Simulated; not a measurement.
# RbCd4P3, a composed functional: a self-consistent calculation at fixed positions

Program: an electronic-structure code (development build), plane waves with its own PAW datasets. The cell is a known structure type with other elements put in, at an estimated volume, with no exact symmetry. It was generated, and needn't be a real material.

## Input

Lengths are in Å, energies in eV and positions fractional. Keys for the starting density, mixing and convergence are left out.

```yaml
crystal:
  lattice:
    - [4.41022703, -0.0021151, 0.0086445]
    - [-0.0021151, 4.39453187, -0.00084544]
    - [0.02144215, -0.00209809, 10.89604371]
  atoms:
    - { symbol: Rb, position: [0.998076, 0.948097, 0.513887] }
    - { symbol: Cd, position: [0.050846, 0.603082, 0.152027] }
    - { symbol: Cd, position: [0.511147, 0.001939, 0.159186] }
    - { symbol: Cd, position: [0.9962, 0.456088, 0.845794] }
    - { symbol: Cd, position: [0.517195, 0.966929, 0.843833] }
    - { symbol: P, position: [0.432804, 0.506513, 0.325486] }
    - { symbol: P, position: [0.505226, 0.540623, 0.71987] }
    - { symbol: P, position: [0.027972, 0.037498, 0.00307] }
kpoints:
  mp_grid: { grid: [4, 4, 2], shift: [0.5, 0.5, 0.5] }
magnetization:
  spin_polarized: false
scf:
  occupations: { method: fermi_dirac }
  lower_state_search: "off"
hamiltonian:
  pseudopotentials: { kind: paw }
  xc: { exchange: { rpw86: 0.28, slater: 0.72 }, correlation: pbesol }
basis:
  ecutwfc: 420
```

## Result

- Free energy: -37929.2064 eV per cell, -4741.1508 eV per atom (its zero depends on the PAW datasets)
- Energy extrapolated to zero smearing: -37929.2054 eV per cell
- Valence electrons: 104
- k-points at the start of the run: 16
- Spin: not polarised

Electrons near each atom are the smooth valence density's integral over a sphere (radii in Å: Rb 1.40, Cd 1.40, P 1.39). The spheres may overlap, only waves up to 11 Å⁻¹ are summed, and the values aren't ionic charges.

| Atom | Electrons |
|---|---|
| Rb 1 | 7.43 |
| Cd 2 | 18.81 |
| Cd 3 | 18.72 |
| Cd 4 | 18.82 |
| Cd 5 | 18.87 |
| P 6 | 4.14 |
| P 7 | 4.46 |
| P 8 | 4.46 |

Long-wave Fourier components of the smooth valence density, as its integral over the cell times exp(-iG·r), in electrons:

| h k l | d, Å | Re | Im |
|---|---|---|---|
| 0 0 1 | 10.896 | 36.5 | 0.96 |
| 0 0 2 | 5.448 | -21.3 | 0.49 |
| 1 0 0 | 4.410 | 2.24 | -3.51 |
| 0 1 0 | 4.394 | 5.96 | 10.7 |
| 1 0 1 | 4.094 | -6.69 | -0.27 |
| 1 0 -1 | 4.082 | 5.40 | -2.06 |
| 0 1 -1 | 4.076 | -7.05 | 4.57 |
| 0 1 1 | 4.075 | 8.27 | -0.41 |
| 0 0 3 | 3.632 | -57.1 | -0.27 |
| 1 0 2 | 3.434 | 7.74 | -0.84 |
| 1 0 -2 | 3.421 | 16.5 | 1.84 |
| 0 1 -2 | 3.421 | -1.91 | 1.93 |
| 0 1 2 | 3.420 | 16.9 | -6.25 |
| 1 -1 0 | 3.114 | -43.5 | 4.12 |

This state isn't known to be the ground state.
